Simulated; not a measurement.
# Rb2I6Pt, PBE: a self-consistent calculation at fixed positions

Program: an electronic-structure code (development build), plane waves with its own PAW datasets. The cell is strained, with displaced atoms. It was generated, and needn't be a real material.

## Input

Lengths are in Å, energies in eV and positions fractional. Keys for the starting density, mixing and convergence are left out.

```yaml
crystal:
  lattice:
    - [0.022793, 5.606139, 5.604052]
    - [5.60233, 0.040616, 5.586229]
    - [5.60102, 5.587006, 0.041925]
  atoms:
    - { symbol: Rb, position: [0.288916, 0.252796, 0.249278] }
    - { symbol: Rb, position: [0.782955, 0.736601, 0.719036] }
    - { symbol: I, position: [0.229069, 0.248593, 0.796918] }
    - { symbol: I, position: [0.820945, 0.768562, 0.179998] }
    - { symbol: I, position: [0.785288, 0.239213, 0.21328] }
    - { symbol: I, position: [0.18304, 0.748918, 0.807585] }
    - { symbol: I, position: [0.19898, 0.802533, 0.225003] }
    - { symbol: I, position: [0.824984, 0.175466, 0.726721] }
    - { symbol: Pt, position: [0.019061, 0.995277, 0.992902] }
kpoints:
  mp_grid: { grid: [3, 3, 3], shift: [0.5, 0.5, 0.5] }
magnetization:
  spin_polarized: false
scf:
  occupations: { method: fermi_dirac }
  lower_state_search: "off"
hamiltonian:
  pseudopotentials: { kind: paw }
  xc: pbe
basis:
  ecutwfc: 420
```

## Result

- Free energy: -64138.2737 eV per cell, -7126.4749 eV per atom (its zero depends on the PAW datasets)
- Energy extrapolated to zero smearing: -64138.2710 eV per cell
- Valence electrons: 138
- k-points at the start of the run: 14
- Spin: not polarised

Electrons near each atom are the smooth valence density's integral over a sphere (radii in Å: Rb 1.40, I 1.40, Pt 1.40). The spheres may overlap, only waves up to 11 Å⁻¹ are summed, and the values aren't ionic charges.

| Atom | Electrons |
|---|---|
| Rb 1 | 7.44 |
| Rb 2 | 7.44 |
| I 3 | 15.17 |
| I 4 | 15.33 |
| I 5 | 15.18 |
| I 6 | 15.27 |
| I 7 | 15.38 |
| I 8 | 15.18 |
| Pt 9 | 17.69 |

Long-wave Fourier components of the smooth valence density, as the integral over the cell of the density times exp(-iG·r), in electrons:

| h k l | d, Å | Re | Im |
|---|---|---|---|
| 1 1 1 | 6.484 | 18.0 | -0.90 |
| 1 0 0 | 6.449 | 44.8 | -3.09 |
| 0 1 0 | 6.421 | 29.5 | 1.09 |
| 0 0 1 | 6.419 | 34.0 | 0.81 |
| 0 1 1 | 5.590 | 27.8 | 6.41 |
| 1 0 1 | 5.576 | 32.5 | -2.92 |
| 1 1 0 | 5.574 | 31.3 | 10.5 |
| 2 1 1 | 3.963 | 0.78 | 3.71 |
| 1 2 1 | 3.956 | -2.77 | 6.02 |
| 1 1 2 | 3.955 | -0.72 | -8.88 |
| 1 -1 0 | 3.940 | 7.17 | -6.19 |
| 1 0 -1 | 3.939 | 6.55 | -9.61 |
| 0 1 -1 | 3.921 | 2.72 | 6.18 |
| 1 2 2 | 3.380 | -13.0 | -2.31 |

This state isn't known to be the ground state.
